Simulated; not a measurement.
# CH4, revPBE: a self-consistent calculation at fixed positions

Program: an electronic-structure code (development build), plane waves with its own PAW datasets. The system is an isolated atom, molecule or cluster in a periodic box.

## Input

Lengths are in Å, energies in eV and positions fractional. Keys for the starting density, mixing and convergence are left out.

```yaml
crystal:
  lattice:
    - [9.392869, 0.0, 0.0]
    - [0.0, 9.404785, 0.0]
    - [0.0, 0.0, 9.526373]
  atoms:
    - { symbol: C, position: [0.529824072, 0.479687673, 0.488495308], spin: 1.0 }
    - { symbol: H, position: [0.417817975, 0.503171517, 0.477178802] }
    - { symbol: H, position: [0.561269326, 0.415729956, 0.410817765] }
    - { symbol: H, position: [0.582182025, 0.584270044, 0.468350979] }
    - { symbol: H, position: [0.555282926, 0.442163181, 0.589182235] }
kpoints:
  mp_grid: { grid: [1, 1, 1], shift: [0.0, 0.0, 0.0] }
magnetization:
  spin_polarized: true
scf:
  occupations: { method: fermi_dirac, width: 0.05 }
hamiltonian:
  pseudopotentials: { kind: paw }
  xc: revpbe
basis:
  ecutwfc: 420
total_charge: 1
```

## Result

- Free energy: -305.4681 eV per cell, -61.0936 eV per atom (its zero depends on the PAW datasets)
- Energy extrapolated to zero smearing: -305.4680 eV per cell
- Valence electrons: 7
- k-points at the start of the run: 1
- Spin: collinear
- Total spin moment of the cell: about 1.0 μB

Electrons near each atom are the smooth valence density's integral over a sphere (radii in Å: C 1.06, H 0.66). The spheres may overlap, only waves up to 11 Å⁻¹ are summed, and the values aren't ionic charges. The spin moments are the program's own, from other spheres that don't overlap.

| Atom | Electrons | Spin moment, μB |
|---|---|---|
| C 1 | 4.52 | 0.09 |
| H 2 | 0.78 | 0.09 |
| H 3 | 0.97 | 0.01 |
| H 4 | 0.64 | 0.20 |
| H 5 | 0.90 | -0.01 |

Long-wave Fourier components of the smooth valence density, as its integral over the cell times exp(-iG·r), in electrons:

| h k l | d, Å | Re | Im |
|---|---|---|---|
| 0 0 1 | 9.526 | -6.43 | -0.49 |
| 0 1 0 | 9.405 | -6.44 | -0.82 |
| 1 0 0 | 9.393 | -6.38 | 1.23 |
| 0 1 1 | 6.693 | 5.89 | 1.13 |
| 0 1 -1 | 6.693 | 5.96 | 0.27 |
| 1 0 1 | 6.689 | 5.94 | -0.65 |
| 1 0 -1 | 6.689 | 5.79 | -1.53 |
| 1 1 0 | 6.646 | 6.09 | -0.32 |
| 1 -1 0 | 6.646 | 5.65 | -1.84 |
| 1 1 1 | 5.451 | -5.62 | -0.09 |
| 1 1 -1 | 5.451 | -5.57 | 0.70 |
| 1 -1 1 | 5.451 | -5.31 | 1.24 |
| 1 -1 -1 | 5.451 | -5.14 | 1.99 |
| 0 0 2 | 4.763 | 4.98 | 0.85 |

This state isn't known to be the ground state.
